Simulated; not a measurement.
# W2C2, PBE: a self-consistent calculation at fixed positions

Program: an electronic-structure code (development build), plane waves with its own PAW datasets. The cell is disordered. It was generated, and needn't be a real material.

## Input

Lengths are in Å, energies in eV and positions fractional. Keys for the starting density, mixing and convergence are left out.

```yaml
crystal:
  lattice:
    - [3.505907, 0.631988, 0.681877]
    - [-0.120459, 3.359047, -0.625628]
    - [0.571372, -0.695086, 3.84149]
  atoms:
    - { symbol: W, position: [0.320091, 0.006839, 0.2328] }
    - { symbol: W, position: [0.926234, 0.398758, 0.975862] }
    - { symbol: C, position: [0.703933, 0.175702, 0.530063] }
    - { symbol: C, position: [0.101639, 0.679886, 0.579633] }
kpoints:
  mp_grid: { grid: [5, 6, 5], shift: [0.5, 0.5, 0.0] }
magnetization:
  spin_polarized: false
scf:
  occupations: { method: fermi_dirac }
  lower_state_search: "off"
hamiltonian:
  pseudopotentials: { kind: paw }
  xc: pbe
basis:
  ecutwfc: 420
```

## Result

- Free energy: -21265.6128 eV per cell, -5316.4032 eV per atom (its zero depends on the PAW datasets)
- Energy extrapolated to zero smearing: -21265.5772 eV per cell
- Valence electrons: 36
- k-points at the start of the run: 75
- Spin: not polarised

Electrons near each atom are the smooth valence density's integral over a sphere (radii in Å: W 1.40, C 1.06). The spheres may overlap, only waves up to 11 Å⁻¹ are summed, and the values aren't ionic charges.

| Atom | Electrons |
|---|---|
| W 1 | 13.37 |
| W 2 | 13.16 |
| C 3 | 3.92 |
| C 4 | 3.92 |

Long-wave Fourier components of the smooth valence density, as its integral over the cell times exp(-iG·r), in electrons:

| h k l | d, Å | Re | Im |
|---|---|---|---|
| 0 0 1 | 3.448 | 4.32 | -5.40 |
| 1 0 0 | 3.374 | 5.22 | -2.90 |
| 0 1 0 | 3.108 | 1.53 | -4.91 |
| 1 0 1 | 3.000 | -1.68 | 6.56 |
| 0 1 -1 | 2.990 | -5.02 | 4.37 |
| 1 1 0 | 2.606 | -3.85 | -7.77 |
| 1 -1 1 | 2.338 | -6.86 | 0.92 |
| 1 1 -1 | 2.150 | 0.75 | -8.65 |
| 1 0 -1 | 2.073 | 7.04 | -1.85 |
| 1 -1 0 | 2.061 | -8.06 | -3.49 |
| 1 1 1 | 2.015 | -6.72 | -3.89 |
| 0 1 1 | 1.948 | -2.81 | -6.42 |
| 0 1 -2 | 1.862 | -6.65 | -0.77 |
| 1 -1 2 | 1.830 | -4.09 | 3.62 |

This state isn't known to be the ground state.
